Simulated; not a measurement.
# I4Te3, PBE with spin-orbit coupling: a self-consistent calculation at fixed positions

Program: an electronic-structure code (development build), plane waves with its own PAW datasets. The cell is a crystal's, with a point defect. It was generated, and needn't be a real material.

## Input

Lengths are in Å, energies in eV and positions fractional. Keys for the starting density, mixing and convergence are left out.

```yaml
crystal:
  lattice:
    - [0.090094, 4.196179, 0.007229]
    - [7.726, -1.932389, -0.042628]
    - [-0.199373, 2.075532, -9.33834]
  atoms:
    - { symbol: I, position: [0.679319, 0.151901, 0.825922] }
    - { symbol: I, position: [0.368475, 0.88364, 0.169838] }
    - { symbol: Te, position: [0.935269, 0.700474, 0.829159] }
    - { symbol: Te, position: [0.075797, 0.330659, 0.170778] }
    - { symbol: I, position: [0.111443, 0.766496, 0.553523] }
    - { symbol: I, position: [0.878781, 0.220311, 0.455372] }
    - { symbol: Te, position: [0.324411, 0.414923, 0.824511] }
kpoints:
  mp_grid: { grid: [5, 3, 2], shift: [0.5, 0.5, 0.0] }
magnetization:
  noncollinear: true
  spin_orbit: true
scf:
  occupations: { method: fermi_dirac }
hamiltonian:
  pseudopotentials: { kind: paw_fr }
  xc: pbe
basis:
  ecutwfc: 420
```

## Result

- Free energy: -51010.9977 eV per cell, -7287.2854 eV per atom (its zero depends on the PAW datasets)
- Energy extrapolated to zero smearing: -51010.9108 eV per cell
- Valence electrons: 116
- k-points at the start of the run: 16
- Spin: spinor wavefunctions, with every site's spin moment under 0.01 μB

Electrons near each atom are the smooth valence density's integral over a sphere (radii in Å: I 1.40, Te 1.40). The spheres may overlap, only waves up to 11 Å⁻¹ are summed, and the values aren't ionic charges.

| Atom | Electrons |
|---|---|
| I 1 | 15.07 |
| I 2 | 14.96 |
| Te 3 | 13.99 |
| Te 4 | 13.84 |
| I 5 | 15.05 |
| I 6 | 15.00 |
| Te 7 | 13.96 |

Long-wave Fourier components of the smooth valence density, as its integral over the cell times exp(-iG·r), in electrons:

| h k l | d, Å | Re | Im |
|---|---|---|---|
| 0 0 1 | 9.343 | 5.59 | 14.2 |
| 0 1 0 | 7.764 | 1.11 | -8.33 |
| 0 1 -1 | 6.034 | -0.02 | 7.39 |
| 0 1 1 | 5.911 | -10.4 | -13.9 |
| 0 0 2 | 4.671 | -13.8 | 8.16 |
| 0 1 -2 | 4.040 | -11.9 | 11.5 |
| 1 0 0 | 4.005 | 20.1 | -8.32 |
| 1 0 1 | 3.990 | -28.8 | -5.95 |
| 0 1 2 | 3.966 | 21.1 | -4.12 |
| 1 -1 1 | 3.918 | 23.6 | 12.2 |
| 1 -1 0 | 3.915 | -27.4 | 7.25 |
| 0 2 0 | 3.882 | -35.4 | 11.6 |
| 0 2 -1 | 3.612 | -7.62 | 11.3 |
| 0 2 1 | 3.558 | 37.9 | 4.57 |

This state isn't known to be the ground state.
